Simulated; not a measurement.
# Ti2Si2Li2, a composed functional: a self-consistent calculation at fixed positions

Program: an electronic-structure code (development build), plane waves with its own PAW datasets. The cell is a known structure type with other elements put in, at an estimated volume. It was generated, and needn't be a real material.

## Input

Lengths are in Å, energies in eV and positions fractional. Keys for the starting density, mixing and convergence are left out.

```yaml
crystal:
  lattice:
    - [3.67137, 0.0, 0.0]
    - [0.0, 3.67137, 0.0]
    - [0.0, 0.0, 6.909913]
  atoms:
    - { symbol: Ti, position: [0.75, 0.25, 0.0] }
    - { symbol: Ti, position: [0.25, 0.75, 0.0] }
    - { symbol: Si, position: [0.25, 0.25, 0.2324] }
    - { symbol: Si, position: [0.75, 0.75, 0.7676] }
    - { symbol: Li, position: [0.25, 0.25, 0.6519] }
    - { symbol: Li, position: [0.75, 0.75, 0.3481] }
kpoints:
  mp_grid: { grid: [5, 5, 3], shift: [0.5, 0.5, 0.0] }
magnetization:
  spin_polarized: false
scf:
  occupations: { method: fermi_dirac }
  lower_state_search: "off"
hamiltonian:
  pseudopotentials: { kind: paw }
  xc: { exchange: { pbe: 0.64, slater: 0.36 }, correlation: lda }
basis:
  ecutwfc: 420
```

## Result

- Free energy: -6674.0093 eV per cell, -1112.3349 eV per atom (its zero depends on the PAW datasets)
- Energy extrapolated to zero smearing: -6673.9313 eV per cell
- Valence electrons: 38
- k-points at the start of the run: 12
- Spin: not polarised

Electrons near each atom are the smooth valence density's integral over a sphere (radii in Å: Ti 1.40, Si 1.40, Li 1.40). The spheres may overlap, only waves up to 11 Å⁻¹ are summed, and the values aren't ionic charges.

| Atom | Electrons |
|---|---|
| Ti 1 | 11.50 |
| Ti 2 | 11.50 |
| Si 3 | 3.64 |
| Si 4 | 3.64 |
| Li 5 | 2.78 |
| Li 6 | 2.78 |

Long-wave Fourier components of the smooth valence density, as its integral over the cell times exp(-iG·r), in electrons:

| h k l | d, Å | Re | Im |
|---|---|---|---|
| 0 0 1 | 6.910 | 19.3 | 0.00 |
| 0 0 2 | 3.455 | 11.8 | 0.00 |
| 0 1 1 | 3.242 | 0.47 | 0.00 |
| 0 1 -1 | 3.242 | -0.47 | 0.00 |
| 1 0 1 | 3.242 | 0.47 | 0.00 |
| 1 0 -1 | 3.242 | -0.47 | 0.00 |
| 1 1 0 | 2.596 | 8.12 | 0.00 |
| 1 -1 0 | 2.596 | -8.12 | 0.00 |
| 0 1 2 | 2.516 | -3.58 | 0.00 |
| 0 1 -2 | 2.516 | 3.58 | 0.00 |
| 1 0 2 | 2.516 | -3.58 | 0.00 |
| 1 0 -2 | 2.516 | 3.58 | 0.00 |
| 1 1 1 | 2.430 | 13.8 | 0.00 |
| 1 1 -1 | 2.430 | 13.8 | 0.00 |

This state isn't known to be the ground state.
